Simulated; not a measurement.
# NY, r2SCAN: a self-consistent calculation at fixed positions

Program: an electronic-structure code (development build), plane waves with its own PAW datasets. The cell is a known structure type with other elements put in, then strained and with its atoms displaced. It was generated, and needn't be a real material.

## Input

Lengths are in Å, energies in eV and positions fractional. Keys for the starting density, mixing and convergence are left out.

```yaml
crystal:
  lattice:
    - [0.003264, 2.479909, 2.464686]
    - [2.486578, -0.007181, 2.475131]
    - [2.486545, 2.490322, -0.007148]
  atoms:
    - { symbol: "N", position: [0.489744, 0.564852, 0.463117] }
    - { symbol: "Y", position: [0.984694, 0.047045, 0.00094] }
kpoints:
  mp_grid: { grid: [6, 6, 6], shift: [0.5, 0.5, 0.0] }
magnetization:
  spin_polarized: false
scf:
  occupations: { method: fermi_dirac }
  lower_state_search: "off"
hamiltonian:
  pseudopotentials: { kind: paw }
  xc: r2scan
basis:
  ecutwfc: 500
```

## Result

- Free energy: -4248.4423 eV per cell, -2124.2212 eV per atom (its zero depends on the PAW datasets)
- Energy extrapolated to zero smearing: -4248.4423 eV per cell
- Valence electrons: 16
- k-points at the start of the run: 108
- Spin: not polarised

Electrons near each atom are the smooth valence density's integral over a sphere (radii in Å: N 1.02, Y 1.40). The spheres may overlap, only waves up to 11 Å⁻¹ are summed, and the values aren't ionic charges.

| Atom | Electrons |
|---|---|
| N 1 | 4.84 |
| Y 2 | 8.95 |

Long-wave Fourier components of the smooth valence density, as its integral over the cell times exp(-iG·r), in electrons:

| h k l | d, Å | Re | Im |
|---|---|---|---|
| 0 1 0 | 2.873 | 1.66 | -0.10 |
| 0 0 1 | 2.873 | 1.69 | -0.83 |
| 1 1 1 | 2.862 | 1.50 | -0.64 |
| 1 0 0 | 2.857 | 1.57 | 0.26 |
| 1 0 1 | 2.489 | 6.96 | 1.25 |
| 0 1 1 | 2.485 | 6.86 | -1.74 |
| 1 1 0 | 2.473 | 6.79 | -1.81 |
| 0 1 -1 | 1.761 | 3.22 | -1.50 |
| 1 1 2 | 1.760 | 3.55 | -0.25 |
| 1 -1 0 | 1.757 | 3.26 | 1.48 |
| 1 2 1 | 1.754 | 3.12 | -1.74 |
| 1 0 -1 | 1.752 | 3.53 | -0.04 |
| 2 1 1 | 1.748 | 3.52 | -0.29 |
| 1 0 2 | 1.503 | 0.45 | -0.38 |

This state isn't known to be the ground state.
